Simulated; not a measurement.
# SnB2O6Mg, r2SCAN: a self-consistent calculation at fixed positions

Program: an electronic-structure code (development build), plane waves with its own PAW datasets. The cell is disordered. It was generated, and needn't be a real material.

## Input

Lengths are in Å, energies in eV and positions fractional. Keys for the starting density, mixing and convergence are left out.

```yaml
crystal:
  lattice:
    - [5.09775, 0.416609, -0.132951]
    - [0.550062, 4.434823, 0.650029]
    - [-0.151995, 1.004277, 5.055851]
  atoms:
    - { symbol: Sn, position: [0.273636, 0.762073, 0.781886] }
    - { symbol: B, position: [0.354315, 0.627931, 0.325331] }
    - { symbol: B, position: [0.918102, 0.676579, 0.122276] }
    - { symbol: O, position: [0.632507, 0.367144, 0.167647] }
    - { symbol: O, position: [0.947211, 0.461221, 0.834484] }
    - { symbol: O, position: [0.120186, 0.303808, 0.452086] }
    - { symbol: O, position: [0.427183, 0.066375, 0.348383] }
    - { symbol: O, position: [0.151836, 0.071322, 0.087154] }
    - { symbol: O, position: [0.898745, 0.013096, 0.409354] }
    - { symbol: Mg, position: [0.637901, 0.180465, 0.74317] }
kpoints:
  mp_grid: { grid: [4, 4, 4], shift: [0.5, 0.5, 0.5] }
magnetization:
  spin_polarized: false
scf:
  occupations: { method: fermi_dirac }
  lower_state_search: "off"
hamiltonian:
  pseudopotentials: { kind: paw }
  xc: r2scan
basis:
  ecutwfc: 500
```

## Result

- Free energy: -11664.2121 eV per cell, -1166.4212 eV per atom (its zero depends on the PAW datasets)
- Energy extrapolated to zero smearing: -11664.1319 eV per cell
- Valence electrons: 66
- k-points at the start of the run: 32
- Spin: not polarised

Electrons near each atom are the smooth valence density's integral over a sphere (radii in Å: Sn 1.40, B 1.15, O 0.95, Mg 1.40). The spheres may overlap, only waves up to 11 Å⁻¹ are summed, and the values aren't ionic charges.

| Atom | Electrons |
|---|---|
| Sn 1 | 12.11 |
| B 2 | 2.24 |
| B 3 | 2.13 |
| O 4 | 5.39 |
| O 5 | 5.46 |
| O 6 | 5.42 |
| O 7 | 5.38 |
| O 8 | 5.38 |
| O 9 | 5.38 |
| Mg 10 | 8.76 |

Long-wave Fourier components of the smooth valence density, as the integral over the cell of the density times exp(-iG·r), in electrons:

| h k l | d, Å | Re | Im |
|---|---|---|---|
| 1 0 0 | 4.984 | 1.50 | -6.50 |
| 0 0 1 | 4.839 | -0.48 | 4.25 |
| 0 1 0 | 4.157 | 6.29 | -8.55 |
| 0 1 1 | 3.881 | -12.3 | 0.42 |
| 1 0 -1 | 3.685 | -0.92 | 0.86 |
| 1 1 0 | 3.613 | 8.99 | -1.35 |
| 1 0 1 | 3.292 | 1.21 | -0.41 |
| 1 1 1 | 3.254 | 0.71 | 0.62 |
| 1 -1 -1 | 2.900 | -0.12 | 10.1 |
| 1 -1 0 | 2.891 | -13.2 | -4.34 |
| 0 1 -1 | 2.725 | 0.86 | 7.10 |
| 1 1 -1 | 2.634 | 7.68 | -9.72 |
| 0 1 2 | 2.497 | -1.09 | -0.35 |
| 2 0 0 | 2.492 | -2.36 | -4.92 |

This state isn't known to be the ground state.
